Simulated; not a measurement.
# H16Ba8, a composed functional: a self-consistent calculation at fixed positions

Program: an electronic-structure code (development build), plane waves with its own PAW datasets. The cell is strained, with displaced atoms. It was generated, and needn't be a real material.

## Input

Lengths are in Å, energies in eV and positions fractional. Keys for the starting density, mixing and convergence are left out.

```yaml
crystal:
  lattice:
    - [6.882125, 4.263439, -0.062813]
    - [-6.888001, 4.273014, 0.06762]
    - [-0.075452, 0.004531, 7.903597]
  atoms:
    - { symbol: H, position: [0.159533, 0.102644, 0.172229] }
    - { symbol: H, position: [0.643819, 0.605932, 0.202731] }
    - { symbol: H, position: [0.611166, 0.142659, 0.663956] }
    - { symbol: H, position: [0.082417, 0.636259, 0.677116] }
    - { symbol: H, position: [0.882137, 0.361154, 0.350335] }
    - { symbol: H, position: [0.419696, 0.860339, 0.291419] }
    - { symbol: H, position: [0.367009, 0.42289, 0.831009] }
    - { symbol: H, position: [0.868036, 0.894618, 0.834894] }
    - { symbol: Ba, position: [0.761397, 0.51537, 0.892053] }
    - { symbol: Ba, position: [0.22875, 0.972933, 0.877718] }
    - { symbol: Ba, position: [0.493131, 0.280932, 0.361368] }
    - { symbol: Ba, position: [0.99156, 0.777272, 0.375915] }
    - { symbol: Ba, position: [0.018387, 0.251479, 0.620936] }
    - { symbol: Ba, position: [0.482552, 0.743081, 0.611031] }
    - { symbol: Ba, position: [0.7198, 0.039118, 0.092685] }
    - { symbol: Ba, position: [0.257453, 0.519562, 0.129888] }
    - { symbol: H, position: [0.968881, 0.31992, 0.940222] }
    - { symbol: H, position: [0.425835, 0.757421, 0.941628] }
    - { symbol: H, position: [0.320209, 0.444827, 0.433094] }
    - { symbol: H, position: [0.83164, 0.961412, 0.420821] }
    - { symbol: H, position: [0.199882, 0.038953, 0.590343] }
    - { symbol: H, position: [0.70207, 0.560169, 0.592744] }
    - { symbol: H, position: [0.551452, 0.236004, 0.11644] }
    - { symbol: H, position: [0.030586, 0.68249, 0.089498] }
kpoints:
  mp_grid: { grid: [3, 3, 3], shift: [0.0, 0.5, 0.0] }
magnetization:
  spin_polarized: false
scf:
  occupations: { method: gaussian, width: 0.1081 }
  lower_state_search: "off"
hamiltonian:
  pseudopotentials: { kind: paw }
  xc: { exchange: { slater: 0.37, pbe: 0.63 }, correlation: pbe }
basis:
  ecutwfc: 420
```

## Result

- Free energy: -47162.1810 eV per cell, -1965.0909 eV per atom (its zero depends on the PAW datasets)
- Energy extrapolated to zero smearing: -47162.1810 eV per cell
- Valence electrons: 96
- k-points at the start of the run: 14
- Spin: not polarised

Electrons near each atom are the smooth valence density's integral over a sphere (radii in Å: H 0.66, Ba 1.40). The spheres may overlap, only waves up to 11 Å⁻¹ are summed, and the values aren't ionic charges.

| Atom | Electrons |
|---|---|
| H 1 | 0.58 |
| H 2 | 0.58 |
| H 3 | 0.56 |
| H 4 | 0.58 |
| H 5 | 0.57 |
| H 6 | 0.58 |
| H 7 | 0.57 |
| H 8 | 0.58 |
| Ba 9 | 7.35 |
| Ba 10 | 7.35 |
| Ba 11 | 7.42 |
| Ba 12 | 7.36 |
| Ba 13 | 7.33 |
| Ba 14 | 7.32 |
| Ba 15 | 7.33 |
| Ba 16 | 7.37 |
| H 17 | 0.62 |
| H 18 | 0.63 |
| H 19 | 0.64 |
| H 20 | 0.61 |
| H 21 | 0.63 |
| H 22 | 0.61 |
| H 23 | 0.67 |
| H 24 | 0.63 |

Long-wave Fourier components of the smooth valence density, as its integral over the cell times exp(-iG·r), in electrons:

| h k l | d, Å | Re | Im |
|---|---|---|---|
| 0 0 1 | 7.902 | 1.30 | -1.23 |
| 0 1 0 | 7.260 | -1.71 | 1.34 |
| 1 0 0 | 7.251 | -0.15 | -1.64 |
| 1 -1 0 | 6.884 | 0.45 | -0.81 |
| 0 1 1 | 5.376 | -1.53 | 1.61 |
| 1 0 -1 | 5.367 | -0.79 | -1.48 |
| 1 0 1 | 5.319 | 0.04 | 4.82 |
| 0 1 -1 | 5.317 | 2.10 | -1.12 |
| 1 -1 -1 | 5.240 | -4.11 | -1.02 |
| 1 -1 1 | 5.143 | -7.18 | -1.08 |
| 1 1 0 | 4.268 | 4.08 | 0.27 |
| 1 -2 0 | 4.045 | -3.47 | -0.52 |
| 2 -1 0 | 4.040 | 3.06 | -4.34 |
| 0 0 2 | 3.951 | 2.91 | -0.34 |

This state isn't known to be the ground state.
